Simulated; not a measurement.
# Sr5F10, r2SCAN: a self-consistent calculation at fixed positions

Program: an electronic-structure code (development build), plane waves with its own PAW datasets. The cell is a slab in vacuum. It was generated, and needn't be a real material.

## Input

Lengths are in Å, energies in eV and positions fractional. Keys for the starting density, mixing and convergence are left out.

```yaml
crystal:
  lattice:
    - [4.069933, 0.0, 0.0]
    - [-2.442371, 7.031392, 0.0]
    - [0.0, 0.0, 25.27270694]
  atoms:
    - { symbol: Sr, position: [0.954607, 0.225138, 0.36913316] }
    - { symbol: Sr, position: [0.548121, 0.627083, 0.43027411] }
    - { symbol: Sr, position: [0.315637, 0.13104, 0.49805569] }
    - { symbol: Sr, position: [0.008987, 0.5318, 0.5740197] }
    - { symbol: Sr, position: [0.778248, 0.044067, 0.64620874] }
    - { symbol: F, position: [0.08957, 0.586119, 0.37789996] }
    - { symbol: F, position: [0.712172, 0.007158, 0.44983828] }
    - { symbol: F, position: [0.587391, 0.458174, 0.51854922] }
    - { symbol: F, position: [0.297443, 0.956724, 0.59627702] }
    - { symbol: F, position: [0.952539, 0.331206, 0.66366879] }
    - { symbol: F, position: [0.724484, 0.89672, 0.33633121] }
    - { symbol: F, position: [0.426959, 0.328373, 0.39888626] }
    - { symbol: F, position: [0.186105, 0.784254, 0.47971975] }
    - { symbol: F, position: [0.869988, 0.209574, 0.56021158] }
    - { symbol: F, position: [0.668755, 0.660507, 0.62558349] }
kpoints:
  mp_grid: { grid: [5, 3, 1], shift: [0.0, 0.5, 0.0] }
magnetization:
  spin_polarized: false
scf:
  occupations: { method: fermi_dirac, width: 0.0134 }
  lower_state_search: "off"
hamiltonian:
  pseudopotentials: { kind: paw }
  xc: r2scan
efield:
  axis: 3
  dipole_correction: true
basis:
  ecutwfc: 500
```

## Result

- Free energy: -25899.4376 eV per cell, -1726.6292 eV per atom (its zero depends on the PAW datasets)
- Energy extrapolated to zero smearing: -25899.4376 eV per cell
- Valence electrons: 120
- k-points at the start of the run: 8
- Spin: not polarised

Electrons near each atom are the smooth valence density's integral over a sphere (radii in Å: Sr 1.40, F 0.96). The spheres may overlap, only waves up to 11 Å⁻¹ are summed, and the values aren't ionic charges.

| Atom | Electrons |
|---|---|
| Sr 1 | 8.26 |
| Sr 2 | 8.10 |
| Sr 3 | 8.01 |
| Sr 4 | 8.13 |
| Sr 5 | 8.21 |
| F 6 | 6.74 |
| F 7 | 6.73 |
| F 8 | 6.79 |
| F 9 | 6.73 |
| F 10 | 6.75 |
| F 11 | 6.67 |
| F 12 | 6.85 |
| F 13 | 6.73 |
| F 14 | 6.76 |
| F 15 | 6.71 |

Long-wave Fourier components of the smooth valence density, as its integral over the cell times exp(-iG·r), in electrons:

| h k l | d, Å | Re | Im |
|---|---|---|---|
| 0 0 1 | 25.273 | -95.8 | 0.97 |
| 0 0 2 | 12.636 | 40.1 | -0.27 |
| 0 0 3 | 8.424 | 10.1 | -1.81 |
| 0 1 0 | 7.031 | 0.25 | -7.02 |
| 0 1 1 | 6.774 | 4.73 | 5.73 |
| 0 1 -1 | 6.774 | -2.75 | 4.17 |
| 0 0 4 | 6.318 | -28.2 | 3.24 |
| 0 1 2 | 6.144 | -5.86 | -3.32 |
| 0 1 -2 | 6.144 | 0.48 | 1.98 |
| 0 1 3 | 5.398 | 1.31 | 1.72 |
| 0 1 -3 | 5.398 | 1.15 | -5.72 |
| 0 0 5 | 5.054 | 15.5 | -2.46 |
| 0 1 4 | 4.700 | 3.11 | 0.72 |
| 0 1 -4 | 4.700 | 5.00 | 1.47 |

This state isn't known to be the ground state.
